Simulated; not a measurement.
# In4Au4La4, LDA with spin-orbit coupling: a self-consistent calculation at fixed positions

Program: an electronic-structure code (development build), plane waves with its own PAW datasets. The cell is a known structure type with other elements put in, at an estimated volume. It was generated, and needn't be a real material.

## Input

Lengths are in Å, energies in eV and positions fractional. Keys for the starting density, mixing and convergence are left out.

```yaml
crystal:
  lattice:
    - [7.887691, 0.0, 0.0]
    - [0.0, 4.919788, 0.0]
    - [0.0, 0.0, 8.376204]
  atoms:
    - { symbol: In, position: [0.1807, 0.25, 0.0792] }
    - { symbol: In, position: [0.3193, 0.75, 0.5792] }
    - { symbol: In, position: [0.6807, 0.25, 0.4208] }
    - { symbol: In, position: [0.8193, 0.75, 0.9208] }
    - { symbol: Au, position: [0.2947, 0.25, 0.4063] }
    - { symbol: Au, position: [0.2053, 0.75, 0.9063] }
    - { symbol: Au, position: [0.7947, 0.25, 0.0937] }
    - { symbol: Au, position: [0.7053, 0.75, 0.5937] }
    - { symbol: La, position: [0.0062, 0.25, 0.6994] }
    - { symbol: La, position: [0.4938, 0.75, 0.1994] }
    - { symbol: La, position: [0.5062, 0.25, 0.8006] }
    - { symbol: La, position: [0.9938, 0.75, 0.3006] }
kpoints:
  mp_grid: { grid: [3, 4, 2], shift: [0.0, 0.5, 0.5] }
magnetization:
  noncollinear: true
  spin_orbit: true
scf:
  occupations: { method: fermi_dirac }
hamiltonian:
  pseudopotentials: { kind: paw_fr }
  xc: lda
basis:
  ecutwfc: 420
```

## Result

- Free energy: -97773.3663 eV per cell, -8147.7805 eV per atom (its zero depends on the PAW datasets)
- Energy extrapolated to zero smearing: -97773.2134 eV per cell
- Valence electrons: 172
- k-points at the start of the run: 4
- Spin: spinor wavefunctions, with every site's spin moment under 0.01 μB

Electrons near each atom are the smooth valence density's integral over a sphere (radii in Å: In 1.40, Au 1.40, La 1.40). The spheres may overlap, only waves up to 11 Å⁻¹ are summed, and the values aren't ionic charges.

| Atom | Electrons |
|---|---|
| In 1 | 11.54 |
| In 2 | 11.54 |
| In 3 | 11.54 |
| In 4 | 11.54 |
| Au 5 | 17.82 |
| Au 6 | 17.82 |
| Au 7 | 17.82 |
| Au 8 | 17.82 |
| La 9 | 8.11 |
| La 10 | 8.11 |
| La 11 | 8.11 |
| La 12 | 8.11 |

Long-wave Fourier components of the smooth valence density, as the integral over the cell of the density times exp(-iG·r), in electrons:

| h k l | d, Å | Re | Im |
|---|---|---|---|
| 1 0 1 | 5.742 | 21.6 | 0.00 |
| 1 0 -1 | 5.742 | 21.6 | 0.00 |
| 0 1 1 | 4.242 | -27.6 | 0.00 |
| 0 1 -1 | 4.242 | 27.6 | 0.00 |
| 0 0 2 | 4.188 | 23.4 | 0.00 |
| 2 0 0 | 3.944 | -49.1 | 0.00 |
| 1 1 1 | 3.736 | 15.8 | 0.00 |
| 1 1 -1 | 3.736 | 15.8 | 0.00 |
| 1 -1 1 | 3.736 | -15.8 | 0.00 |
| 1 -1 -1 | 3.736 | -15.8 | 0.00 |
| 1 0 2 | 3.699 | 21.2 | 0.00 |
| 1 0 -2 | 3.699 | -21.2 | 0.00 |
| 2 0 1 | 3.568 | 4.66 | 0.00 |
| 2 0 -1 | 3.568 | -4.66 | 0.00 |

This state isn't known to be the ground state.
